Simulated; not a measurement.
# Mn2Mo2O8, PBE with spin-orbit coupling: a self-consistent calculation at fixed positions

Program: an electronic-structure code (development build), plane waves with its own PAW datasets. The cell is a known structure type with other elements put in, at an estimated volume. It was generated, and needn't be a real material.

## Input

Lengths are in Å, energies in eV and positions fractional. Keys for the starting density, mixing and convergence are left out.

```yaml
crystal:
  lattice:
    - [2.817289, 4.263936, 0.0]
    - [2.817289, -4.263936, 0.0]
    - [0.0, 0.0, -6.576126]
  atoms:
    - { symbol: Mn, position: [0.0, 0.0, 0.0] }
    - { symbol: Mn, position: [0.0, 0.0, 0.5] }
    - { symbol: Mo, position: [0.36038, 0.63962, 0.75] }
    - { symbol: Mo, position: [0.63962, 0.36038, 0.25] }
    - { symbol: O, position: [0.2474, 0.7526, 0.9586] }
    - { symbol: O, position: [0.7526, 0.2474, 0.4586] }
    - { symbol: O, position: [0.7526, 0.2474, 0.0414] }
    - { symbol: O, position: [0.2474, 0.7526, 0.5414] }
    - { symbol: O, position: [0.7188, 0.7738, 0.75] }
    - { symbol: O, position: [0.2812, 0.2262, 0.25] }
    - { symbol: O, position: [0.7738, 0.7188, 0.25] }
    - { symbol: O, position: [0.2262, 0.2812, 0.75] }
kpoints:
  mp_grid: { grid: [4, 4, 3], shift: [0.5, 0.5, 0.5] }
magnetization:
  noncollinear: true
  spin_orbit: true
scf:
  occupations: { method: fermi_dirac }
hamiltonian:
  pseudopotentials: { kind: paw_fr }
  xc: pbe
basis:
  ecutwfc: 420
```

## Result

- Free energy: -22246.9659 eV per cell, -1853.9138 eV per atom (its zero depends on the PAW datasets)
- Energy extrapolated to zero smearing: -22246.7510 eV per cell
- Valence electrons: 106
- k-points at the start of the run: 12
- Spin: spinor wavefunctions, with every site's spin moment under 0.01 μB

Electrons near each atom are the smooth valence density's integral over a sphere (radii in Å: Mn 1.40, Mo 1.40, O 0.95). The spheres may overlap, only waves up to 11 Å⁻¹ are summed, and the values aren't ionic charges.

| Atom | Electrons |
|---|---|
| Mn 1 | 14.24 |
| Mn 2 | 14.24 |
| Mo 3 | 15.64 |
| Mo 4 | 15.64 |
| O 5 | 5.83 |
| O 6 | 5.83 |
| O 7 | 5.83 |
| O 8 | 5.83 |
| O 9 | 5.86 |
| O 10 | 5.86 |
| O 11 | 5.86 |
| O 12 | 5.86 |

Long-wave Fourier components of the smooth valence density, as its integral over the cell times exp(-iG·r), in electrons:

| h k l | d, Å | Re | Im |
|---|---|---|---|
| 0 1 0 | 4.701 | 11.7 | 0.00 |
| 1 0 0 | 4.701 | 11.7 | 0.00 |
| 1 -1 0 | 4.264 | 19.2 | 0.00 |
| 0 1 1 | 3.824 | -19.4 | 0.00 |
| 0 1 -1 | 3.824 | 19.4 | 0.00 |
| 1 0 1 | 3.824 | 19.4 | 0.00 |
| 1 0 -1 | 3.824 | -19.4 | 0.00 |
| 1 -1 1 | 3.578 | -23.7 | 0.00 |
| 1 -1 -1 | 3.578 | 23.7 | 0.00 |
| 0 0 2 | 3.288 | 2.75 | 0.00 |
| 1 1 0 | 2.817 | 34.0 | 0.00 |
| 0 1 2 | 2.694 | 28.7 | 0.00 |
| 0 1 -2 | 2.694 | 28.7 | 0.00 |
| 1 0 2 | 2.694 | 28.7 | 0.00 |

A later search on this cell and these settings reached a state 411 meV per atom lower, so the state above isn't the ground state.
